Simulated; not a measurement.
# Sc2Cd6, r2SCAN: a self-consistent calculation at fixed positions

Program: an electronic-structure code (development build), plane waves with its own PAW datasets. The cell is strained, with displaced atoms. It was generated, and needn't be a real material.

## Input

Lengths are in Å, energies in eV and positions fractional. Keys for the starting density, mixing and convergence are left out.

```yaml
crystal:
  lattice:
    - [3.217, 5.531213, -0.008116]
    - [-3.195112, 5.518576, -0.05882]
    - [0.038873, -0.029629, 4.954696]
  atoms:
    - { symbol: Sc, position: [0.317393, 0.319726, 0.292069] }
    - { symbol: Sc, position: [0.652207, 0.658332, 0.744079] }
    - { symbol: Cd, position: [0.809313, 0.817071, 0.303381] }
    - { symbol: Cd, position: [0.183683, 0.680397, 0.732825] }
    - { symbol: Cd, position: [0.355673, 0.813821, 0.238488] }
    - { symbol: Cd, position: [0.187695, 0.162204, 0.764703] }
    - { symbol: Cd, position: [0.858143, 0.320824, 0.244044] }
    - { symbol: Cd, position: [0.646589, 0.192757, 0.767042] }
kpoints:
  mp_grid: { grid: [3, 3, 4], shift: [0.5, 0.5, 0.5] }
magnetization:
  spin_polarized: false
scf:
  occupations: { method: methfessel_paxton, width: 0.0266 }
  lower_state_search: "off"
hamiltonian:
  pseudopotentials: { kind: paw }
  xc: r2scan
basis:
  ecutwfc: 500
```

## Result

- Free energy: -53891.4825 eV per cell, -6736.4353 eV per atom (its zero depends on the PAW datasets)
- Energy extrapolated to zero smearing: -53891.4821 eV per cell
- Valence electrons: 142
- k-points at the start of the run: 18
- Spin: not polarised

Electrons near each atom are the smooth valence density's integral over a sphere (radii in Å: Sc 1.40, Cd 1.40). The spheres may overlap, only waves up to 11 Å⁻¹ are summed, and the values aren't ionic charges.

| Atom | Electrons |
|---|---|
| Sc 1 | 9.42 |
| Sc 2 | 9.43 |
| Cd 3 | 18.81 |
| Cd 4 | 18.80 |
| Cd 5 | 18.83 |
| Cd 6 | 18.83 |
| Cd 7 | 18.79 |
| Cd 8 | 18.79 |

Long-wave Fourier components of the smooth valence density, as its integral over the cell times exp(-iG·r), in electrons:

| h k l | d, Å | Re | Im |
|---|---|---|---|
| 1 0 0 | 5.555 | 0.87 | -2.99 |
| 0 1 0 | 5.536 | 5.68 | 0.24 |
| 1 1 0 | 5.525 | 5.12 | -6.32 |
| 0 0 1 | 4.954 | -4.80 | 1.05 |
| 0 1 -1 | 3.728 | -13.1 | -7.39 |
| 1 0 1 | 3.711 | 14.3 | -6.09 |
| 1 1 -1 | 3.711 | 21.2 | -14.5 |
| 1 0 -1 | 3.683 | -18.9 | 1.96 |
| 1 1 1 | 3.666 | -11.9 | -0.10 |
| 0 1 1 | 3.656 | 15.2 | -6.14 |
| 1 -1 0 | 3.206 | -13.8 | 2.02 |
| 2 1 0 | 3.199 | -14.8 | -5.23 |
| 1 2 0 | 3.188 | -14.3 | 1.77 |
| 2 0 0 | 2.778 | -41.8 | 1.65 |

This state isn't known to be the ground state.
